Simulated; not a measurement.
# Ho4Sn2Se10, PBE: a self-consistent calculation at fixed positions

Program: an electronic-structure code (development build), plane waves with its own PAW datasets. The cell is a known structure type with other elements put in, then strained and with its atoms displaced. It was generated, and needn't be a real material.

## Input

Lengths are in Å, energies in eV and positions fractional. Keys for the starting density, mixing and convergence are left out.

```yaml
crystal:
  lattice:
    - [7.726308, -0.079873, -0.095796]
    - [-0.116399, 10.99976, -0.032078]
    - [-0.047241, -0.010855, 3.877475]
  atoms:
    - { symbol: Ho, position: [0.446964, 0.17219, 0.446253] }
    - { symbol: Ho, position: [0.5288, 0.826752, 0.414173] }
    - { symbol: Ho, position: [0.971433, 0.332077, 0.462117] }
    - { symbol: Ho, position: [0.038396, 0.674443, 0.50143] }
    - { symbol: Sn, position: [0.980991, 0.995961, 0.012779] }
    - { symbol: Sn, position: [0.517582, 0.508293, 0.947038] }
    - { symbol: Se, position: [0.850487, 0.113924, 0.450385] }
    - { symbol: Se, position: [0.153671, 0.901755, 0.528366] }
    - { symbol: Se, position: [0.333123, 0.406139, 0.530923] }
    - { symbol: Se, position: [0.675737, 0.602233, 0.449815] }
    - { symbol: Se, position: [0.181999, 0.183703, 0.036687] }
    - { symbol: Se, position: [0.838904, 0.792011, 0.992437] }
    - { symbol: Se, position: [0.666881, 0.317135, 0.02819] }
    - { symbol: Se, position: [0.322613, 0.711162, 0.038178] }
    - { symbol: Se, position: [0.518725, 0.988263, 0.988543] }
    - { symbol: Se, position: [0.995328, 0.512794, 0.033266] }
kpoints:
  mp_grid: { grid: [3, 2, 5], shift: [0.0, 0.5, 0.5] }
magnetization:
  spin_polarized: false
scf:
  occupations: { method: fermi_dirac }
  lower_state_search: "off"
hamiltonian:
  pseudopotentials: { kind: paw }
  xc: pbe
basis:
  ecutwfc: 420
```

## Result

- Free energy: -112019.3346 eV per cell, -7001.2084 eV per atom (its zero depends on the PAW datasets)
- Energy extrapolated to zero smearing: -112018.0718 eV per cell
- Valence electrons: 272
- k-points at the start of the run: 15
- Spin: not polarised

Electrons near each atom are the smooth valence density's integral over a sphere (radii in Å: Ho 1.40, Sn 1.40, Se 1.40). The spheres may overlap, only waves up to 11 Å⁻¹ are summed, and the values aren't ionic charges.

| Atom | Electrons |
|---|---|
| Ho 1 | 19.08 |
| Ho 2 | 19.28 |
| Ho 3 | 19.12 |
| Ho 4 | 19.21 |
| Sn 5 | 12.57 |
| Sn 6 | 12.58 |
| Se 7 | 15.30 |
| Se 8 | 15.25 |
| Se 9 | 15.22 |
| Se 10 | 15.31 |
| Se 11 | 15.26 |
| Se 12 | 15.24 |
| Se 13 | 15.21 |
| Se 14 | 15.23 |
| Se 15 | 15.26 |
| Se 16 | 15.27 |

Long-wave Fourier components of the smooth valence density, as its integral over the cell times exp(-iG·r), in electrons:

| h k l | d, Å | Re | Im |
|---|---|---|---|
| 0 1 0 | 10.998 | -1.04 | 5.02 |
| 1 0 0 | 7.723 | 3.81 | -0.21 |
| 1 -1 0 | 6.384 | -3.90 | -5.32 |
| 1 1 0 | 6.259 | -7.41 | -3.61 |
| 0 2 0 | 5.499 | -16.7 | -0.63 |
| 1 -2 0 | 4.525 | -1.59 | 10.4 |
| 1 2 0 | 4.436 | 0.68 | -1.18 |
| 0 0 1 | 3.877 | -14.9 | -26.9 |
| 2 0 0 | 3.862 | 49.9 | 2.21 |
| 2 -1 0 | 3.668 | -9.28 | -0.97 |
| 0 3 0 | 3.666 | -3.69 | -3.59 |
| 0 1 -1 | 3.663 | 6.28 | 8.91 |
| 0 1 1 | 3.649 | -0.04 | 0.69 |
| 2 1 0 | 3.620 | 15.1 | 6.72 |

This state isn't known to be the ground state.
